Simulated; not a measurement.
# As4Pa2, a composed functional: a self-consistent calculation at fixed positions

Program: an electronic-structure code (development build), plane waves with its own PAW datasets. The cell is strained, with displaced atoms. It was generated, and needn't be a real material.

## Input

Lengths are in Å, energies in eV and positions fractional. Keys for the starting density, mixing and convergence are left out.

```yaml
crystal:
  lattice:
    - [3.918313, 0.01903, 0.036819]
    - [0.01903, 3.961242, -0.071519]
    - [0.07541, -0.14648, 8.191527]
  atoms:
    - { symbol: As, position: [0.011934, 0.469134, 0.337726] }
    - { symbol: As, position: [0.483821, 0.018794, 0.671366] }
    - { symbol: As, position: [0.993583, 0.004815, 0.995388] }
    - { symbol: As, position: [0.482937, 0.501113, 0.005381] }
    - { symbol: Pa, position: [0.013941, 0.525293, 0.73553] }
    - { symbol: Pa, position: [0.48487, 0.018899, 0.254047] }
kpoints:
  mp_grid: { grid: [5, 5, 3], shift: [0.0, 0.0, 0.5] }
magnetization:
  spin_polarized: false
scf:
  occupations: { method: fermi_dirac }
  lower_state_search: "off"
hamiltonian:
  pseudopotentials: { kind: paw }
  xc: { exchange: r2scan, correlation: pbe }
basis:
  ecutwfc: 500
```

## Result

- Free energy: -46772.3194 eV per cell, -7795.3866 eV per atom (its zero depends on the PAW datasets)
- Energy extrapolated to zero smearing: -46772.2753 eV per cell
- Valence electrons: 86
- k-points at the start of the run: 38
- Spin: not polarised

Electrons near each atom are the smooth valence density's integral over a sphere (radii in Å: As 1.40, Pa 1.40). The spheres may overlap, only waves up to 11 Å⁻¹ are summed, and the values aren't ionic charges.

| Atom | Electrons |
|---|---|
| As 1 | 14.41 |
| As 2 | 14.40 |
| As 3 | 14.34 |
| As 4 | 14.33 |
| Pa 5 | 9.74 |
| Pa 6 | 9.78 |

Long-wave Fourier components of the smooth valence density, as its integral over the cell times exp(-iG·r), in electrons:

| h k l | d, Å | Re | Im |
|---|---|---|---|
| 0 0 1 | 8.187 | 12.8 | 0.29 |
| 0 0 2 | 4.093 | -2.62 | -0.39 |
| 0 1 0 | 3.959 | 0.18 | -3.67 |
| 1 0 0 | 3.918 | 0.08 | -4.15 |
| 0 1 -1 | 3.616 | 3.33 | -6.32 |
| 1 0 1 | 3.560 | -0.72 | -6.28 |
| 0 1 1 | 3.515 | -1.50 | 9.43 |
| 1 0 -1 | 3.508 | -1.10 | 7.01 |
| 0 1 -2 | 2.898 | -1.99 | 16.0 |
| 1 0 2 | 2.857 | 0.75 | 18.3 |
| 1 0 -2 | 2.804 | 1.34 | -16.0 |
| 1 1 0 | 2.799 | -7.87 | 1.16 |
| 0 1 2 | 2.796 | -0.21 | -13.4 |
| 1 -1 0 | 2.771 | -7.19 | 1.11 |

This state isn't known to be the ground state.
